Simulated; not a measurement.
# Hg2Sn2S8Cu4, PBE: a self-consistent calculation at fixed positions

Program: an electronic-structure code (development build), plane waves with its own PAW datasets. The cell is a crystal's, with a point defect. It was generated, and needn't be a real material.

## Input

Lengths are in Å, energies in eV and positions fractional. Keys for the starting density, mixing and convergence are left out.

```yaml
crystal:
  lattice:
    - [-2.93062, 2.876751, 5.446342]
    - [5.652286, -0.054753, -0.079228]
    - [2.821115, 8.552091, -5.462446]
  atoms:
    - { symbol: Hg, position: [0.033755, 0.046582, 0.005551] }
    - { symbol: Hg, position: [0.526435, 0.079813, 0.493503] }
    - { symbol: Sn, position: [0.261532, 0.517051, 0.228847] }
    - { symbol: S, position: [0.766169, 0.491009, 0.782339] }
    - { symbol: Cu, position: [0.358844, 0.745082, 0.87063], spin: 1.0 }
    - { symbol: Cu, position: [0.857587, 0.760894, 0.382497], spin: 1.0 }
    - { symbol: Cu, position: [0.10192, 0.232114, 0.618751], spin: 1.0 }
    - { symbol: Cu, position: [0.63465, 0.278475, 0.106014], spin: 1.0 }
    - { symbol: S, position: [0.167784, 0.665172, 0.458169] }
    - { symbol: S, position: [0.650594, 0.587309, 0.965603] }
    - { symbol: S, position: [0.337203, 0.863317, 0.070959] }
    - { symbol: S, position: [0.842421, 0.874729, 0.570664] }
    - { symbol: S, position: [0.439949, 0.071414, 0.717077] }
    - { symbol: Sn, position: [0.948291, 0.120905, 0.17945] }
    - { symbol: S, position: [0.106417, 0.386529, 0.768762] }
    - { symbol: S, position: [0.595664, 0.378621, 0.316961] }
kpoints:
  mp_grid: { grid: [3, 4, 2], shift: [0.0, 0.5, 0.0] }
magnetization:
  spin_polarized: true
scf:
  occupations: { method: gaussian, width: 0.0835 }
hamiltonian:
  pseudopotentials: { kind: paw }
  xc: pbe
basis:
  ecutwfc: 420
```

## Result

- Free energy: -73386.1461 eV per cell, -4586.6341 eV per atom (its zero depends on the PAW datasets)
- Energy extrapolated to zero smearing: -73386.1382 eV per cell
- Valence electrons: 192
- k-points at the start of the run: 12
- Spin: collinear, with every site's spin moment under 0.01 μB

Electrons near each atom are the smooth valence density's integral over a sphere (radii in Å: Hg 1.40, Sn 1.40, S 1.32, Cu 1.40). The spheres may overlap, only waves up to 11 Å⁻¹ are summed, and the values aren't ionic charges.

| Atom | Electrons |
|---|---|
| Hg 1 | 18.87 |
| Hg 2 | 18.84 |
| Sn 3 | 12.60 |
| S 4 | 4.91 |
| Cu 5 | 18.76 |
| Cu 6 | 18.72 |
| Cu 7 | 18.96 |
| Cu 8 | 18.95 |
| S 9 | 5.22 |
| S 10 | 5.54 |
| S 11 | 5.61 |
| S 12 | 5.33 |
| S 13 | 5.36 |
| Sn 14 | 12.89 |
| S 15 | 5.46 |
| S 16 | 5.65 |

Long-wave Fourier components of the smooth valence density, as its integral over the cell times exp(-iG·r), in electrons:

| h k l | d, Å | Re | Im |
|---|---|---|---|
| 0 0 1 | 10.118 | 5.76 | -13.2 |
| 1 0 0 | 6.090 | 8.18 | -3.66 |
| 1 0 -1 | 5.409 | -26.3 | -3.94 |
| 1 -1 -1 | 5.067 | 11.7 | 14.7 |
| 0 0 2 | 5.059 | 19.5 | -9.49 |
| 1 0 1 | 5.045 | 19.6 | -10.6 |
| 1 -1 0 | 4.995 | 3.93 | 8.37 |
| 0 1 0 | 4.951 | 20.0 | -14.4 |
| 0 1 1 | 4.867 | -7.36 | 1.88 |
| 1 -1 -2 | 4.176 | -9.64 | -13.9 |
| 0 1 -1 | 4.120 | -0.77 | -4.95 |
| 1 -1 1 | 4.057 | -15.7 | -1.68 |
| 1 0 -2 | 4.051 | -2.49 | 21.9 |
| 0 1 2 | 3.979 | -29.0 | -11.8 |

This state isn't known to be the ground state.
